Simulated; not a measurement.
# C2SeRb2, PBEsol: a self-consistent calculation at fixed positions

Program: an electronic-structure code (development build), plane waves with its own PAW datasets. The cell is a known structure type with other elements put in, then strained and with its atoms displaced. It was generated, and needn't be a real material.

## Input

Lengths are in Å, energies in eV and positions fractional. Keys for the starting density, mixing and convergence are left out.

```yaml
crystal:
  lattice:
    - [5.387165, -0.003251, -0.003867]
    - [-2.696398, 4.634241, -0.011454]
    - [-0.003763, -0.015043, 5.231269]
  atoms:
    - { symbol: C, position: [0.999961, 0.005008, 0.37753] }
    - { symbol: C, position: [0.997844, 0.006653, 0.624882] }
    - { symbol: Se, position: [0.000937, 0.989447, 0.00385] }
    - { symbol: Rb, position: [0.332445, 0.671908, 0.264507] }
    - { symbol: Rb, position: [0.667052, 0.329573, 0.727907] }
kpoints:
  mp_grid: { grid: [4, 4, 4], shift: [0.0, 0.5, 0.5] }
magnetization:
  spin_polarized: false
scf:
  occupations: { method: fermi_dirac }
  lower_state_search: "off"
hamiltonian:
  pseudopotentials: { kind: paw }
  xc: pbesol
basis:
  ecutwfc: 420
```

## Result

- Free energy: -12350.1365 eV per cell, -2470.0273 eV per atom (its zero depends on the PAW datasets)
- Energy extrapolated to zero smearing: -12350.1359 eV per cell
- Valence electrons: 42
- k-points at the start of the run: 32
- Spin: not polarised

Electrons near each atom are the smooth valence density's integral over a sphere (radii in Å: C 1.06, Se 1.40, Rb 1.40). The spheres may overlap, only waves up to 11 Å⁻¹ are summed, and the values aren't ionic charges.

| Atom | Electrons |
|---|---|
| C 1 | 4.24 |
| C 2 | 4.22 |
| Se 3 | 15.40 |
| Rb 4 | 7.47 |
| Rb 5 | 7.47 |

Long-wave Fourier components of the smooth valence density, as its integral over the cell times exp(-iG·r), in electrons:

| h k l | d, Å | Re | Im |
|---|---|---|---|
| 0 0 1 | 5.231 | 7.62 | -0.33 |
| 1 -1 0 | 4.660 | 13.5 | -0.72 |
| 1 0 0 | 4.655 | 13.9 | -0.04 |
| 0 1 0 | 4.633 | 14.1 | 0.67 |
| 1 0 -1 | 3.485 | 17.2 | -0.04 |
| 1 -1 1 | 3.482 | 16.9 | -1.01 |
| 0 1 -1 | 3.478 | -0.22 | 1.41 |
| 1 -1 -1 | 3.477 | 0.24 | -0.63 |
| 1 0 1 | 3.470 | -0.03 | -0.55 |
| 0 1 1 | 3.458 | 17.2 | 0.84 |
| 2 -1 0 | 2.694 | 21.1 | -0.52 |
| 1 -2 0 | 2.681 | 20.9 | -0.97 |
| 1 1 0 | 2.678 | 20.9 | 0.46 |
| 0 0 2 | 2.616 | 3.67 | -0.81 |

This state isn't known to be the ground state.
